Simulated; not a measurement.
# As4Cu2Ho2, PBE: a self-consistent calculation at fixed positions

Program: an electronic-structure code (development build), plane waves with its own PAW datasets. The cell matches entry 1531901 of the Crystallography Open Database, at 1.011 times its volume per atom.

## Input

Lengths are in Å, energies in eV and positions fractional. Keys for the starting density, mixing and convergence are left out.

```yaml
crystal:
  lattice:
    - [3.88790629, 0.0, 0.0]
    - [0.0, 3.88790629, 0.0]
    - [0.0, 0.0, 9.86227546]
  atoms:
    - { symbol: As, position: [0.75, 0.25, 0.0] }
    - { symbol: As, position: [0.25, 0.75, 0.0] }
    - { symbol: As, position: [0.25, 0.25, 0.66203] }
    - { symbol: As, position: [0.75, 0.75, 0.33797] }
    - { symbol: Cu, position: [0.75, 0.25, 0.5], spin: 1.0 }
    - { symbol: Cu, position: [0.25, 0.75, 0.5], spin: -1.0 }
    - { symbol: Ho, position: [0.25, 0.25, 0.23719], spin: 4.0 }
    - { symbol: Ho, position: [0.75, 0.75, 0.76281], spin: -4.0 }
kpoints:
  mp_grid: { grid: [5, 5, 2], shift: [0.5, 0.5, 0.0] }
magnetization:
  spin_polarized: true
scf:
  occupations: { method: fermi_dirac }
hamiltonian:
  pseudopotentials: { kind: paw }
  xc: pbe
basis:
  ecutwfc: 420
```

## Result

- Free energy: -55319.5581 eV per cell, -6914.9448 eV per atom (its zero depends on the PAW datasets)
- Energy extrapolated to zero smearing: -55319.4498 eV per cell
- Valence electrons: 140
- k-points at the start of the run: 26 (the crystal's symmetry wasn't imposed)
- Spin: collinear
- Total spin moment of the cell: about 0.0 μB

Electrons near each atom are the smooth valence density's integral over a sphere (radii in Å: As 1.40, Cu 1.40, Ho 1.40). The spheres may overlap, only waves up to 11 Å⁻¹ are summed, and the values aren't ionic charges. The spin moments are the program's own, from other spheres that don't overlap.

| Atom | Electrons | Spin moment, μB |
|---|---|---|
| As 1 | 14.05 | 0.00 |
| As 2 | 14.05 | 0.00 |
| As 3 | 14.32 | 0.00 |
| As 4 | 14.32 | 0.00 |
| Cu 5 | 18.68 | 0.00 |
| Cu 6 | 18.68 | 0.00 |
| Ho 7 | 18.88 | 3.69 |
| Ho 8 | 18.88 | -3.69 |

Long-wave Fourier components of the smooth valence density, as its integral over the cell times exp(-iG·r), in electrons:

| h k l | d, Å | Re | Im |
|---|---|---|---|
| 0 0 1 | 9.862 | -20.1 | 0.00 |
| 0 0 2 | 4.931 | 13.8 | 0.00 |
| 0 1 1 | 3.617 | -10.9 | 0.00 |
| 0 1 -1 | 3.617 | 10.9 | 0.00 |
| 1 0 1 | 3.617 | -10.9 | 0.00 |
| 1 0 -1 | 3.617 | 10.9 | 0.00 |
| 0 0 3 | 3.287 | 5.26 | 0.00 |
| 0 1 2 | 3.053 | -22.6 | 0.00 |
| 0 1 -2 | 3.053 | 22.6 | 0.00 |
| 1 0 2 | 3.053 | -22.6 | 0.00 |
| 1 0 -2 | 3.053 | 22.6 | 0.00 |
| 1 1 0 | 2.749 | 2.70 | 0.00 |
| 1 -1 0 | 2.749 | -2.70 | 0.00 |
| 1 1 1 | 2.648 | -1.27 | 0.00 |

This state isn't known to be the ground state. An open f shell has many self-consistent states, and a run often ends in a higher one.
